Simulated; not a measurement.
# Ga3Mg3La3, a composed functional: a self-consistent calculation at fixed positions

Program: an electronic-structure code (development build), plane waves with its own PAW datasets. The cell is strained, with displaced atoms. It was generated, and needn't be a real material.

## Input

Lengths are in Å, energies in eV and positions fractional. Keys for the starting density, mixing and convergence are left out.

```yaml
crystal:
  lattice:
    - [7.642037, 0.035246, -0.010301]
    - [-3.790494, 6.601068, -0.021719]
    - [-0.006228, -0.018758, 4.610645]
  atoms:
    - { symbol: Ga, position: [0.30182, 0.659296, 0.472909] }
    - { symbol: Ga, position: [0.688681, 0.330283, 0.459052] }
    - { symbol: Ga, position: [0.016543, 0.015436, 0.993958] }
    - { symbol: Mg, position: [0.276233, 0.013393, 0.534272] }
    - { symbol: Mg, position: [0.763126, 0.768826, 0.504725] }
    - { symbol: Mg, position: [0.982296, 0.24484, 0.490061] }
    - { symbol: La, position: [0.588792, 0.027117, 0.983] }
    - { symbol: La, position: [0.438747, 0.42327, 0.014273] }
    - { symbol: La, position: [0.009157, 0.565465, 0.024823] }
kpoints:
  mp_grid: { grid: [3, 3, 4], shift: [0.0, 0.0, 0.0] }
magnetization:
  spin_polarized: false
scf:
  occupations: { method: fermi_dirac }
  lower_state_search: "off"
hamiltonian:
  pseudopotentials: { kind: paw }
  xc:
    exchange: { pbe: { weight: 1.0, kappa: 0.846, mu: 0.121 } }
    correlation: pbe
basis:
  ecutwfc: 420
```

## Result

- Free energy: -35386.6229 eV per cell, -3931.8470 eV per atom (its zero depends on the PAW datasets)
- Energy extrapolated to zero smearing: -35386.5564 eV per cell
- Valence electrons: 102
- k-points at the start of the run: 19
- Spin: not polarised

Electrons near each atom are the smooth valence density's integral over a sphere (radii in Å: Ga 1.40, Mg 1.40, La 1.40). The spheres may overlap, only waves up to 11 Å⁻¹ are summed, and the values aren't ionic charges.

| Atom | Electrons |
|---|---|
| Ga 1 | 12.02 |
| Ga 2 | 12.13 |
| Ga 3 | 11.91 |
| Mg 4 | 8.92 |
| Mg 5 | 8.84 |
| Mg 6 | 9.00 |
| La 7 | 8.21 |
| La 8 | 8.17 |
| La 9 | 8.23 |

Long-wave Fourier components of the smooth valence density, as its integral over the cell times exp(-iG·r), in electrons:

| h k l | d, Å | Re | Im |
|---|---|---|---|
| 1 0 0 | 6.645 | 5.10 | 0.46 |
| 0 1 0 | 6.618 | 2.96 | -4.42 |
| 1 -1 0 | 6.592 | -3.03 | -0.27 |
| 0 0 1 | 4.611 | -15.0 | -3.74 |
| 1 1 0 | 3.836 | 16.2 | -3.97 |
| 2 -1 0 | 3.821 | 13.5 | 9.01 |
| 1 -2 0 | 3.806 | 17.9 | -7.56 |
| 1 0 -1 | 3.799 | 3.89 | -1.54 |
| 0 1 -1 | 3.797 | 8.28 | -7.57 |
| 1 -1 1 | 3.781 | 12.3 | 1.98 |
| 1 0 1 | 3.777 | 7.35 | -1.00 |
| 1 -1 -1 | 3.775 | 10.5 | -4.09 |
| 0 1 1 | 3.769 | 5.95 | 4.66 |
| 2 0 0 | 3.322 | -2.31 | 0.88 |

This state isn't known to be the ground state.
